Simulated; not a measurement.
# CH3, r2SCAN: a self-consistent calculation at fixed positions

Program: an electronic-structure code (development build), plane waves with its own PAW datasets. The system is an isolated atom, molecule or cluster in a periodic box.

## Input

Lengths are in Å, energies in eV and positions fractional. Keys for the starting density, mixing and convergence are left out.

```yaml
crystal:
  lattice:
    - [9.955104, 0.0, 0.0]
    - [0.0, 9.64495, 0.0]
    - [0.0, 0.0, 8.908863]
  atoms:
    - { symbol: C, position: [0.525950123, 0.469694704, 0.464651491], spin: 1.0 }
    - { symbol: H, position: [0.418017022, 0.479476018, 0.477316395], spin: 0.0 }
    - { symbol: H, position: [0.564108029, 0.579055102, 0.449186567], spin: 0.0 }
    - { symbol: H, position: [0.581982978, 0.420944898, 0.550813433], spin: 0.0 }
kpoints:
  mp_grid: { grid: [1, 1, 1], shift: [0.0, 0.0, 0.0] }
magnetization:
  spin_polarized: true
scf:
  occupations: { method: fermi_dirac }
hamiltonian:
  pseudopotentials: { kind: paw }
  xc: r2scan
basis:
  ecutwfc: 500
```

## Result

- Free energy: -298.0832 eV per cell, -74.5208 eV per atom (its zero depends on the PAW datasets)
- Energy extrapolated to zero smearing: -298.0832 eV per cell
- Valence electrons: 7
- k-points at the start of the run: 1
- Spin: collinear
- Total spin moment of the cell: about 1.0 μB

Electrons near each atom are the smooth valence density's integral over a sphere (radii in Å: C 1.06, H 0.66). The spheres may overlap, only waves up to 11 Å⁻¹ are summed, and the values aren't ionic charges. The spin moments are the program's own, from other spheres that don't overlap.

| Atom | Electrons | Spin moment, μB |
|---|---|---|
| C 1 | 4.18 | 0.17 |
| H 2 | 0.88 | 0.00 |
| H 3 | 0.83 | -0.01 |
| H 4 | 0.91 | 0.00 |

Long-wave Fourier components of the smooth valence density, as its integral over the cell times exp(-iG·r), in electrons:

| h k l | d, Å | Re | Im |
|---|---|---|---|
| 1 0 0 | 9.955 | -6.32 | 1.00 |
| 0 1 0 | 9.645 | -6.35 | -0.87 |
| 0 0 1 | 8.909 | -6.38 | -1.01 |
| 1 1 0 | 6.927 | 5.85 | -0.07 |
| 1 -1 0 | 6.927 | 5.66 | -1.64 |
| 1 0 1 | 6.639 | 5.84 | 0.05 |
| 1 0 -1 | 6.639 | 5.71 | -1.84 |
| 0 1 1 | 6.544 | 5.87 | 1.73 |
| 0 1 -1 | 6.544 | 5.74 | -0.14 |
| 1 1 1 | 5.468 | -5.45 | -0.74 |
| 1 1 -1 | 5.468 | -5.24 | 0.84 |
| 1 -1 1 | 5.468 | -5.18 | 0.53 |
| 1 -1 -1 | 5.468 | -5.17 | 2.44 |
| 2 0 0 | 4.978 | 4.63 | -1.66 |

This state isn't known to be the ground state.
